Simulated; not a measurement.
# In4Sr2As4, r2SCAN: a self-consistent calculation at fixed positions

Program: an electronic-structure code (development build), plane waves with its own PAW datasets. The cell matches entry 7707646 of the Crystallography Open Database, at 1.020 times its volume per atom.

## Input

Lengths are in Å, energies in eV and positions fractional. Keys for the starting density, mixing and convergence are left out.

```yaml
crystal:
  lattice:
    - [2.125298, 3.681122, 0.0]
    - [-2.125298, 3.681122, 0.0]
    - [0.0, 0.0, 18.231798]
  atoms:
    - { symbol: In, position: [0.33333, 0.33334, 0.1736] }
    - { symbol: In, position: [0.66667, 0.66666, 0.6736] }
    - { symbol: In, position: [0.33333, 0.33334, 0.3264] }
    - { symbol: In, position: [0.66667, 0.66666, 0.8264] }
    - { symbol: Sr, position: [0.0, 0.0, 0.0] }
    - { symbol: Sr, position: [0.0, 0.0, 0.5] }
    - { symbol: As, position: [0.33333, 0.33334, 0.60916] }
    - { symbol: As, position: [0.66667, 0.66666, 0.10916] }
    - { symbol: As, position: [0.33333, 0.33334, 0.89084] }
    - { symbol: As, position: [0.66667, 0.66666, 0.39084] }
kpoints:
  mp_grid: { grid: [5, 5, 1], shift: [0.0, 0.0, 0.5] }
magnetization:
  spin_polarized: false
scf:
  occupations: { method: fermi_dirac }
  lower_state_search: "off"
hamiltonian:
  pseudopotentials: { kind: paw }
  xc: r2scan
basis:
  ecutwfc: 500
```

## Result

- Free energy: -49023.8619 eV per cell, -4902.3862 eV per atom (its zero depends on the PAW datasets)
- Energy extrapolated to zero smearing: -49023.8618 eV per cell
- Valence electrons: 132
- k-points at the start of the run: 5
- Spin: not polarised

Electrons near each atom are the smooth valence density's integral over a sphere (radii in Å: In 1.40, Sr 1.40, As 1.40). The spheres may overlap, only waves up to 11 Å⁻¹ are summed, and the values aren't ionic charges.

| Atom | Electrons |
|---|---|
| In 1 | 11.45 |
| In 2 | 11.45 |
| In 3 | 11.45 |
| In 4 | 11.45 |
| Sr 5 | 8.03 |
| Sr 6 | 8.03 |
| As 7 | 14.18 |
| As 8 | 14.18 |
| As 9 | 14.18 |
| As 10 | 14.18 |

Long-wave Fourier components of the smooth valence density, as its integral over the cell times exp(-iG·r), in electrons:

| h k l | d, Å | Re | Im |
|---|---|---|---|
| 0 0 2 | 9.116 | 1.40 | 0.00 |
| 0 0 4 | 4.558 | -46.0 | 0.00 |
| 0 1 0 | 3.681 | -29.3 | 0.00 |
| 1 0 0 | 3.681 | -29.3 | 0.00 |
| 1 1 0 | 3.681 | -29.3 | 0.00 |
| 0 1 1 | 3.608 | -1.94 | 0.00 |
| 0 1 -1 | 3.608 | 1.94 | 0.00 |
| 1 0 1 | 3.608 | -1.94 | 0.00 |
| 1 0 -1 | 3.608 | 1.94 | 0.00 |
| 1 1 1 | 3.608 | 1.94 | 0.00 |
| 1 1 -1 | 3.608 | -1.94 | 0.00 |
| 0 1 2 | 3.413 | 15.9 | 0.00 |
| 0 1 -2 | 3.413 | 15.9 | 0.00 |
| 1 0 2 | 3.413 | 15.9 | 0.00 |

This state isn't known to be the ground state.
